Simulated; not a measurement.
# Li4Se8Al4, r2SCAN: a self-consistent calculation at fixed positions

Program: an electronic-structure code (development build), plane waves with its own PAW datasets. The cell is a known structure type with other elements put in, at an estimated volume. It was generated, and needn't be a real material.

## Input

Lengths are in Å, energies in eV and positions fractional. Keys for the starting density, mixing and convergence are left out.

```yaml
crystal:
  lattice:
    - [6.778782, 0.0, 0.0]
    - [0.0, 8.172838, 0.0]
    - [0.0, 0.0, 6.484095]
  atoms:
    - { symbol: Li, position: [0.41, 0.878, 0.118] }
    - { symbol: Li, position: [0.59, 0.122, 0.618] }
    - { symbol: Li, position: [0.09, 0.378, 0.618] }
    - { symbol: Li, position: [0.91, 0.622, 0.118] }
    - { symbol: Se, position: [0.9064, 0.6348, 0.5064] }
    - { symbol: Se, position: [0.0936, 0.3652, 0.0064] }
    - { symbol: Se, position: [0.5936, 0.1348, 0.0064] }
    - { symbol: Se, position: [0.4064, 0.8652, 0.5064] }
    - { symbol: Se, position: [0.0661, 0.8814, 0.9907] }
    - { symbol: Se, position: [0.9339, 0.1186, 0.4907] }
    - { symbol: Se, position: [0.4339, 0.3814, 0.4907] }
    - { symbol: Se, position: [0.5661, 0.6186, 0.9907] }
    - { symbol: Al, position: [0.073, 0.8741, 0.6229] }
    - { symbol: Al, position: [0.927, 0.1259, 0.1229] }
    - { symbol: Al, position: [0.427, 0.3741, 0.1229] }
    - { symbol: Al, position: [0.573, 0.6259, 0.6229] }
kpoints:
  mp_grid: { grid: [3, 3, 3], shift: [0.5, 0.5, 0.5] }
magnetization:
  spin_polarized: false
scf:
  occupations: { method: fermi_dirac, width: 0.0347 }
  lower_state_search: "off"
hamiltonian:
  pseudopotentials: { kind: paw }
  xc: r2scan
basis:
  ecutwfc: 500
```

## Result

- Free energy: -46827.3736 eV per cell, -2926.7108 eV per atom (its zero depends on the PAW datasets)
- Energy extrapolated to zero smearing: -46827.3736 eV per cell
- Valence electrons: 152
- k-points at the start of the run: 8
- Spin: not polarised

Electrons near each atom are the smooth valence density's integral over a sphere (radii in Å: Li 1.40, Se 1.40, Al 1.40). The spheres may overlap, only waves up to 11 Å⁻¹ are summed, and the values aren't ionic charges.

| Atom | Electrons |
|---|---|
| Li 1 | 2.83 |
| Li 2 | 2.83 |
| Li 3 | 2.83 |
| Li 4 | 2.83 |
| Se 5 | 15.23 |
| Se 6 | 15.23 |
| Se 7 | 15.23 |
| Se 8 | 15.23 |
| Se 9 | 15.25 |
| Se 10 | 15.25 |
| Se 11 | 15.25 |
| Se 12 | 15.25 |
| Al 13 | 2.26 |
| Al 14 | 2.26 |
| Al 15 | 2.26 |
| Al 16 | 2.26 |

Long-wave Fourier components of the smooth valence density, as its integral over the cell times exp(-iG·r), in electrons:

| h k l | d, Å | Re | Im |
|---|---|---|---|
| 1 1 0 | 5.218 | 5.01 | 0.00 |
| 1 -1 0 | 5.218 | 5.01 | 0.00 |
| 0 1 1 | 5.080 | -2.48 | -2.30 |
| 0 1 -1 | 5.080 | 2.48 | -2.30 |
| 0 2 0 | 4.086 | -1.92 | 0.00 |
| 1 1 1 | 4.065 | 0.42 | 2.10 |
| 1 1 -1 | 4.065 | -0.42 | 2.10 |
| 1 -1 1 | 4.065 | 0.42 | 2.10 |
| 1 -1 -1 | 4.065 | -0.42 | 2.10 |
| 1 2 0 | 3.500 | 51.4 | 0.00 |
| 1 -2 0 | 3.500 | -51.4 | 0.00 |
| 2 0 0 | 3.389 | 54.9 | 0.00 |
| 0 0 2 | 3.242 | 92.4 | -8.31 |
| 2 1 0 | 3.131 | -12.5 | 0.00 |

This state isn't known to be the ground state.
